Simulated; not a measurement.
# B2La5N6, r2SCAN: a self-consistent calculation at fixed positions

Program: an electronic-structure code (development build), plane waves with its own PAW datasets. The cell matches entry 1510744 of the Crystallography Open Database, at 1.017 times its volume per atom.

## Input

Lengths are in Å, energies in eV and positions fractional. Keys for the starting density, mixing and convergence are left out.

```yaml
crystal:
  lattice:
    - [0.0, 3.706357, 0.0]
    - [6.333332, -1.853179, 0.0]
    - [2.526202, 0.0, -8.789637]
  atoms:
    - { symbol: B, position: [0.9446, 0.8892, 0.5852] }
    - { symbol: B, position: [0.0554, 0.1108, 0.4148] }
    - { symbol: La, position: [0.37571, 0.75142, 0.3762] }
    - { symbol: La, position: [0.62429, 0.24858, 0.6238] }
    - { symbol: La, position: [0.31041, 0.62082, 0.81454] }
    - { symbol: La, position: [0.68959, 0.37918, 0.18546] }
    - { symbol: "N", position: [0.0262, 0.0524, 0.26] }
    - { symbol: "N", position: [0.9738, 0.9476, 0.74] }
    - { symbol: "N", position: [0.3442, 0.6884, 0.0783] }
    - { symbol: "N", position: [0.6558, 0.3116, 0.9217] }
    - { symbol: La, position: [0.0, 0.0, 0.0] }
    - { symbol: "N", position: [0.1725, 0.345, 0.4135] }
    - { symbol: "N", position: [0.8275, 0.655, 0.5865] }
kpoints:
  mp_grid: { grid: [5, 3, 2], shift: [0.5, 0.5, 0.0] }
magnetization:
  spin_polarized: false
scf:
  occupations: { method: fermi_dirac, width: 0.0595 }
  lower_state_search: "off"
hamiltonian:
  pseudopotentials: { kind: paw }
  xc: r2scan
basis:
  ecutwfc: 500
```

## Result

- Free energy: -33965.1226 eV per cell, -2612.7017 eV per atom (its zero depends on the PAW datasets)
- Energy extrapolated to zero smearing: -33965.1169 eV per cell
- Valence electrons: 91
- k-points at the start of the run: 16
- Spin: not polarised

Electrons near each atom are the smooth valence density's integral over a sphere (radii in Å: B 1.15, La 1.40, N 1.02). The spheres may overlap, only waves up to 11 Å⁻¹ are summed, and the values aren't ionic charges.

| Atom | Electrons |
|---|---|
| B 1 | 3.78 |
| B 2 | 3.78 |
| La 3 | 8.24 |
| La 4 | 8.24 |
| La 5 | 8.22 |
| La 6 | 8.22 |
| N 7 | 4.98 |
| N 8 | 4.98 |
| N 9 | 4.74 |
| N 10 | 4.74 |
| La 11 | 8.26 |
| N 12 | 5.04 |
| N 13 | 5.04 |

Long-wave Fourier components of the smooth valence density, as the integral over the cell of the density times exp(-iG·r), in electrons:

| h k l | d, Å | Re | Im |
|---|---|---|---|
| 0 0 1 | 8.790 | -1.44 | 0.00 |
| 0 1 0 | 6.087 | 0.26 | 0.00 |
| 0 1 1 | 5.812 | -2.35 | 0.00 |
| 0 1 -1 | 4.461 | 3.83 | 0.00 |
| 0 0 2 | 4.395 | 0.21 | 0.00 |
| 0 1 2 | 4.148 | -1.36 | 0.00 |
| 1 -1 0 | 3.546 | 4.18 | 0.00 |
| 1 0 0 | 3.546 | 4.18 | 0.00 |
| 1 0 1 | 3.384 | -6.55 | 0.00 |
| 1 -1 -1 | 3.384 | -6.55 | 0.00 |
| 1 0 -1 | 3.200 | 3.18 | 0.00 |
| 1 -1 1 | 3.200 | 3.18 | 0.00 |
| 0 1 -2 | 3.171 | -0.19 | 0.00 |
| 0 2 1 | 3.158 | 10.9 | 0.00 |

This state isn't known to be the ground state.
